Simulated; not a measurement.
# Hf2, a composed functional: a self-consistent calculation at fixed positions

Program: an electronic-structure code (development build), plane waves with its own PAW datasets. The cell matches entry 1539076 of the Crystallography Open Database, at 1.035 times its volume per atom.

## Input

Lengths are in Å, energies in eV and positions fractional. Keys for the starting density, mixing and convergence are left out.

```yaml
crystal:
  lattice:
    - [1.616406, 2.799693, 0.0]
    - [-1.616406, 2.799693, 0.0]
    - [0.0, 0.0, 5.108638]
  atoms:
    - { symbol: Hf, position: [0.3333, 0.3334, 0.25] }
    - { symbol: Hf, position: [0.6666, 0.6667, 0.75] }
kpoints:
  mp_grid: { grid: [4, 4, 2], shift: [0, 0, 0] }
magnetization:
  spin_polarized: false
scf:
  occupations: { method: fermi_dirac }
hamiltonian:
  pseudopotentials: { kind: paw }
  xc:
    exchange: pbe
    correlation: pbe
    exx: { coeff: 0.214, omega: 0.329 }
basis:
  ecutwfc: 420
```

## Result

The hybrid ran on the mesh above. Its free energy and density were then corrected to a 6×6×4 mesh, by adding the change that a PBE run showed between the two meshes.

- Free energy: -31443.0814 eV per cell, -15721.5407 eV per atom (its zero depends on the PAW datasets)
- Valence electrons: 52
- k-points at the start of the run: 14
- Spin: not polarised

Electrons near each atom are the smooth valence density's integral over a sphere (radii in Å: Hf 1.40). The spheres may overlap, only waves up to 11 Å⁻¹ are summed, and the values aren't ionic charges.

| Atom | Electrons |
|---|---|
| Hf 1 | 23.92 |
| Hf 2 | 23.92 |

Long-wave Fourier components of the smooth valence density, as its integral over the cell times exp(-iG·r), in electrons:

| h k l | d, Å | Re | Im |
|---|---|---|---|
| 0 1 0 | 2.800 | -16.6 | 0.01 |
| 1 0 0 | 2.800 | -16.6 | -0.01 |
| 1 1 0 | 2.800 | -16.6 | 0.00 |
| 0 0 2 | 2.554 | -30.8 | 0.00 |
| 0 1 1 | 2.455 | -25.7 | 0.01 |
| 0 1 -1 | 2.455 | 25.7 | -0.01 |
| 1 0 1 | 2.455 | -25.7 | -0.01 |
| 1 0 -1 | 2.455 | 25.7 | 0.01 |
| 1 1 1 | 2.455 | 25.7 | 0.00 |
| 1 1 -1 | 2.455 | -25.7 | 0.00 |
| 0 1 2 | 1.887 | 11.5 | 0.00 |
| 0 1 -2 | 1.887 | 11.5 | 0.00 |
| 1 0 2 | 1.887 | 11.5 | 0.00 |
| 1 0 -2 | 1.887 | 11.5 | 0.00 |

This state isn't known to be the ground state.
